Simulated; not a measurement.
# As4Ge2K3, PBE: a self-consistent calculation at fixed positions

Program: an electronic-structure code (development build), plane waves with its own PAW datasets. The system is an isolated atom, molecule or cluster in a periodic box.

## Input

Lengths are in Å, energies in eV and positions fractional. Keys for the starting density, mixing and convergence are left out.

```yaml
crystal:
  lattice:
    - [13.981513, 0.0, 0.0]
    - [0.0, 13.981513, 0.0]
    - [0.0, 0.0, 13.981513]
  atoms:
    - { symbol: As, position: [0.5, 0.5, 0.5] }
    - { symbol: Ge, position: [0.59634702, 0.414387033, 0.384798162] }
    - { symbol: As, position: [0.69269404, 0.5, 0.269596324] }
    - { symbol: Ge, position: [0.59634702, 0.414387033, 0.615201838] }
    - { symbol: K, position: [0.263715949, 0.495004674, 0.5] }
    - { symbol: K, position: [0.263715949, 0.333769391, 0.730403676] }
    - { symbol: K, position: [0.263715949, 0.333769391, 0.269596324] }
    - { symbol: As, position: [0.69269404, 0.328774065, 0.5] }
    - { symbol: As, position: [0.5, 0.328774065, 0.269596324] }
kpoints:
  mp_grid: { grid: [1, 1, 1], shift: [0.0, 0.0, 0.0] }
magnetization:
  spin_polarized: false
scf:
  occupations: { method: fermi_dirac, width: 0.0266 }
  lower_state_search: "off"
hamiltonian:
  pseudopotentials: { kind: paw }
  xc: pbe
basis:
  ecutwfc: 420
```

## Result

- Free energy: -32621.6302 eV per cell, -3624.6256 eV per atom (its zero depends on the PAW datasets)
- Energy extrapolated to zero smearing: -32621.6029 eV per cell
- Valence electrons: 115
- k-points at the start of the run: 1
- Spin: not polarised

Electrons near each atom are the smooth valence density's integral over a sphere (radii in Å: As 1.40, Ge 1.40, K 1.40). The spheres may overlap, only waves up to 11 Å⁻¹ are summed, and the values aren't ionic charges.

| Atom | Electrons |
|---|---|
| As 1 | 14.00 |
| Ge 2 | 13.12 |
| As 3 | 13.69 |
| Ge 4 | 12.80 |
| K 5 | 7.80 |
| K 6 | 7.77 |
| K 7 | 7.78 |
| As 8 | 13.94 |
| As 9 | 13.77 |

Long-wave Fourier components of the smooth valence density, as its integral over the cell times exp(-iG·r), in electrons:

| h k l | d, Å | Re | Im |
|---|---|---|---|
| 0 0 1 | 13.982 | -64.5 | -29.3 |
| 0 1 0 | 13.982 | -84.2 | -54.9 |
| 1 0 0 | 13.982 | -65.1 | 18.4 |
| 0 1 1 | 9.886 | 37.8 | 47.8 |
| 0 1 -1 | 9.886 | 63.0 | 5.67 |
| 1 0 1 | 9.886 | 52.8 | 3.19 |
| 1 0 -1 | 9.886 | 25.9 | -35.9 |
| 1 1 0 | 9.886 | 55.0 | 13.0 |
| 1 -1 0 | 9.886 | 43.7 | -46.5 |
| 1 1 1 | 8.072 | -48.6 | -17.4 |
| 1 1 -1 | 8.072 | -47.3 | 5.89 |
| 1 -1 1 | 8.072 | -42.8 | 11.2 |
| 1 -1 -1 | 8.072 | 8.19 | 34.4 |
| 0 0 2 | 6.991 | -2.95 | 6.48 |

This state isn't known to be the ground state.
